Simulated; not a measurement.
# Sr2AuPtAs2, PBE: a self-consistent calculation at fixed positions

Program: an electronic-structure code (development build), plane waves with its own PAW datasets. The cell is a crystal's, with a point defect. It was generated, and needn't be a real material.

## Input

Lengths are in Å, energies in eV and positions fractional. Keys for the starting density, mixing and convergence are left out.

```yaml
crystal:
  lattice:
    - [4.503213, -0.042264, -0.002103]
    - [-2.288208, 3.841016, 0.083426]
    - [-0.003849, 0.174128, 8.633095]
  atoms:
    - { symbol: Sr, position: [0.997976, 0.038848, 0.010469] }
    - { symbol: Sr, position: [0.917325, 0.911283, 0.492898] }
    - { symbol: Au, position: [0.352286, 0.658674, 0.746002] }
    - { symbol: Pt, position: [0.645476, 0.306717, 0.253371] }
    - { symbol: As, position: [0.315354, 0.641563, 0.254819] }
    - { symbol: As, position: [0.69284, 0.375615, 0.754261] }
kpoints:
  mp_grid: { grid: [5, 5, 2], shift: [0.0, 0.5, 0.0] }
magnetization:
  spin_polarized: false
scf:
  occupations: { method: fermi_dirac }
  lower_state_search: "off"
hamiltonian:
  pseudopotentials: { kind: paw }
  xc: pbe
basis:
  ecutwfc: 420
```

## Result

- Free energy: -42478.4725 eV per cell, -7079.7454 eV per atom (its zero depends on the PAW datasets)
- Energy extrapolated to zero smearing: -42478.4248 eV per cell
- Valence electrons: 87
- k-points at the start of the run: 26
- Spin: not polarised

Electrons near each atom are the smooth valence density's integral over a sphere (radii in Å: Sr 1.40, Au 1.40, Pt 1.40, As 1.40). The spheres may overlap, only waves up to 11 Å⁻¹ are summed, and the values aren't ionic charges.

| Atom | Electrons |
|---|---|
| Sr 1 | 8.03 |
| Sr 2 | 8.07 |
| Au 3 | 17.96 |
| Pt 4 | 17.00 |
| As 5 | 14.16 |
| As 6 | 14.19 |

Long-wave Fourier components of the smooth valence density, as its integral over the cell times exp(-iG·r), in electrons:

| h k l | d, Å | Re | Im |
|---|---|---|---|
| 0 0 1 | 8.627 | -0.87 | -0.05 |
| 0 0 2 | 4.314 | -40.1 | 0.95 |
| 1 -1 0 | 3.911 | -10.3 | 2.97 |
| 1 0 0 | 3.846 | -14.1 | 2.55 |
| 0 1 0 | 3.817 | -16.9 | 1.93 |
| 1 -1 -1 | 3.591 | 3.12 | -0.99 |
| 0 1 1 | 3.546 | -5.42 | -9.14 |
| 1 0 1 | 3.541 | 1.13 | -2.46 |
| 1 -1 1 | 3.533 | -2.86 | 2.88 |
| 1 0 -1 | 3.486 | 1.11 | -1.56 |
| 0 1 -1 | 3.438 | 7.06 | -0.38 |
| 1 -1 -2 | 2.929 | 25.9 | 0.17 |
| 0 1 2 | 2.920 | 31.6 | 0.11 |
| 1 0 2 | 2.901 | 27.8 | 2.21 |

This state isn't known to be the ground state.
